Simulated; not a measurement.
# CBe, r2SCAN: a self-consistent calculation at fixed positions

Program: an electronic-structure code (development build), plane waves with its own PAW datasets. The system is an isolated atom, molecule or cluster in a periodic box.

## Input

Lengths are in Å, energies in eV and positions fractional. Keys for the starting density, mixing and convergence are left out.

```yaml
crystal:
  lattice:
    - [12.964141, 0.0, 0.0]
    - [0.0, 11.229084, 0.0]
    - [0.0, 0.0, 10.728136]
  atoms:
    - { symbol: C, position: [0.55758, 0.786383, 0.19613] }
    - { symbol: Be, position: [0.679223, 0.782045, 0.223268] }
kpoints:
  mp_grid: { grid: [1, 1, 1], shift: [0.0, 0.0, 0.0] }
magnetization:
  spin_polarized: false
scf:
  occupations: { method: fermi_dirac }
  lower_state_search: "off"
hamiltonian:
  pseudopotentials: { kind: paw }
  xc: r2scan
basis:
  ecutwfc: 500
```

## Result

- Free energy: -334.6947 eV per cell, -167.3474 eV per atom (its zero depends on the PAW datasets)
- Energy extrapolated to zero smearing: -334.5558 eV per cell
- Valence electrons: 6
- k-points at the start of the run: 1
- Spin: not polarised

Electrons near each atom are the smooth valence density's integral over a sphere (radii in Å: C 1.06, Be 1.31). The spheres may overlap, only waves up to 11 Å⁻¹ are summed, and the values aren't ionic charges.

| Atom | Electrons |
|---|---|
| C 1 | 3.24 |
| Be 2 | 1.80 |

Long-wave Fourier components of the smooth valence density, as its integral over the cell times exp(-iG·r), in electrons:

| h k l | d, Å | Re | Im |
|---|---|---|---|
| 1 0 0 | 12.964 | -4.65 | 2.82 |
| 0 1 0 | 11.229 | 1.24 | 5.48 |
| 0 0 1 | 10.728 | 1.63 | -5.32 |
| 1 1 0 | 8.488 | -3.53 | -3.71 |
| 1 -1 0 | 8.488 | 1.57 | 4.83 |
| 1 0 1 | 8.265 | 1.15 | 4.82 |
| 1 0 -1 | 8.265 | -3.84 | -3.46 |
| 0 1 1 | 7.757 | 5.20 | 0.40 |
| 0 1 -1 | 7.757 | -4.52 | 2.60 |
| 1 1 1 | 6.656 | -4.22 | 2.03 |
| 1 1 -1 | 6.656 | 2.40 | -4.23 |
| 1 -1 1 | 6.656 | 4.64 | -0.01 |
| 1 -1 -1 | 6.656 | -3.97 | 2.77 |
| 2 0 0 | 6.482 | 2.11 | -3.53 |

This state isn't known to be the ground state.
